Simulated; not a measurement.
# Fe4O4Cl4F, PBE: a self-consistent calculation at fixed positions

Program: an electronic-structure code (development build), plane waves with its own PAW datasets. The cell is a crystal's, with a point defect. It was generated, and needn't be a real material.

## Input

Lengths are in Å, energies in eV and positions fractional. Keys for the starting density, mixing and convergence are left out.

```yaml
crystal:
  lattice:
    - [3.8933, -0.00288, -0.010074]
    - [-0.006105, 8.188556, 0.024235]
    - [-0.017731, 0.02012, 6.858403]
  atoms:
    - { symbol: Fe, position: [0.024654, 0.096783, 0.250389] }
    - { symbol: Fe, position: [0.069266, 0.089719, 0.754427] }
    - { symbol: Fe, position: [0.456097, 0.923865, 0.018909] }
    - { symbol: Fe, position: [0.467814, 0.905481, 0.511808] }
    - { symbol: O, position: [0.948956, 0.925728, 0.014043] }
    - { symbol: O, position: [0.97323, 0.93206, 0.501089] }
    - { symbol: O, position: [0.473468, 0.07223, 0.267256] }
    - { symbol: O, position: [0.503599, 0.082573, 0.758707] }
    - { symbol: Cl, position: [0.922404, 0.302945, 0.977619] }
    - { symbol: Cl, position: [0.98479, 0.301905, 0.512482] }
    - { symbol: Cl, position: [0.478338, 0.682116, 0.220522] }
    - { symbol: Cl, position: [0.475352, 0.694204, 0.735798] }
    - { symbol: F, position: [0.543634, 0.321491, 0.74308] }
kpoints:
  mp_grid: { grid: [5, 3, 3], shift: [0.0, 0.0, 0.5] }
magnetization:
  spin_polarized: false
scf:
  occupations: { method: cold, width: 0.0322 }
  lower_state_search: "off"
hamiltonian:
  pseudopotentials: { kind: paw }
  xc: pbe
total_charge: 2
basis:
  ecutwfc: 420
```

## Result

- Free energy: -25319.2210 eV per cell, -1947.6324 eV per atom (its zero depends on the PAW datasets)
- Energy extrapolated to zero smearing: -25319.2199 eV per cell
- Valence electrons: 121
- k-points at the start of the run: 23
- Spin: not polarised

Electrons near each atom are the smooth valence density's integral over a sphere (radii in Å: Fe 1.40, O 0.95, Cl 1.28, F 0.96). The spheres may overlap, only waves up to 11 Å⁻¹ are summed, and the values aren't ionic charges.

| Atom | Electrons |
|---|---|
| Fe 1 | 15.79 |
| Fe 2 | 16.05 |
| Fe 3 | 15.64 |
| Fe 4 | 15.57 |
| O 5 | 5.50 |
| O 6 | 5.50 |
| O 7 | 5.58 |
| O 8 | 5.56 |
| Cl 9 | 5.93 |
| Cl 10 | 5.92 |
| Cl 11 | 5.91 |
| Cl 12 | 5.94 |
| F 13 | 6.49 |

Long-wave Fourier components of the smooth valence density, as its integral over the cell times exp(-iG·r), in electrons:

| h k l | d, Å | Re | Im |
|---|---|---|---|
| 0 1 0 | 8.188 | 59.3 | -7.95 |
| 0 0 1 | 6.858 | 0.21 | 6.93 |
| 0 1 1 | 5.273 | 7.40 | -4.18 |
| 0 1 -1 | 5.243 | -6.31 | 3.15 |
| 0 2 0 | 4.094 | 16.2 | 2.16 |
| 1 0 0 | 3.893 | -6.97 | -8.88 |
| 0 2 1 | 3.525 | -2.87 | -6.75 |
| 1 -1 0 | 3.518 | -0.47 | 15.8 |
| 1 1 0 | 3.514 | 4.27 | -36.5 |
| 0 2 -1 | 3.506 | 7.01 | 3.21 |
| 0 0 2 | 3.429 | -5.98 | -5.50 |
| 1 0 -1 | 3.393 | -0.54 | 6.75 |
| 1 0 1 | 3.378 | 0.56 | -4.50 |
| 0 1 2 | 3.170 | 8.72 | 22.1 |

This state isn't known to be the ground state.
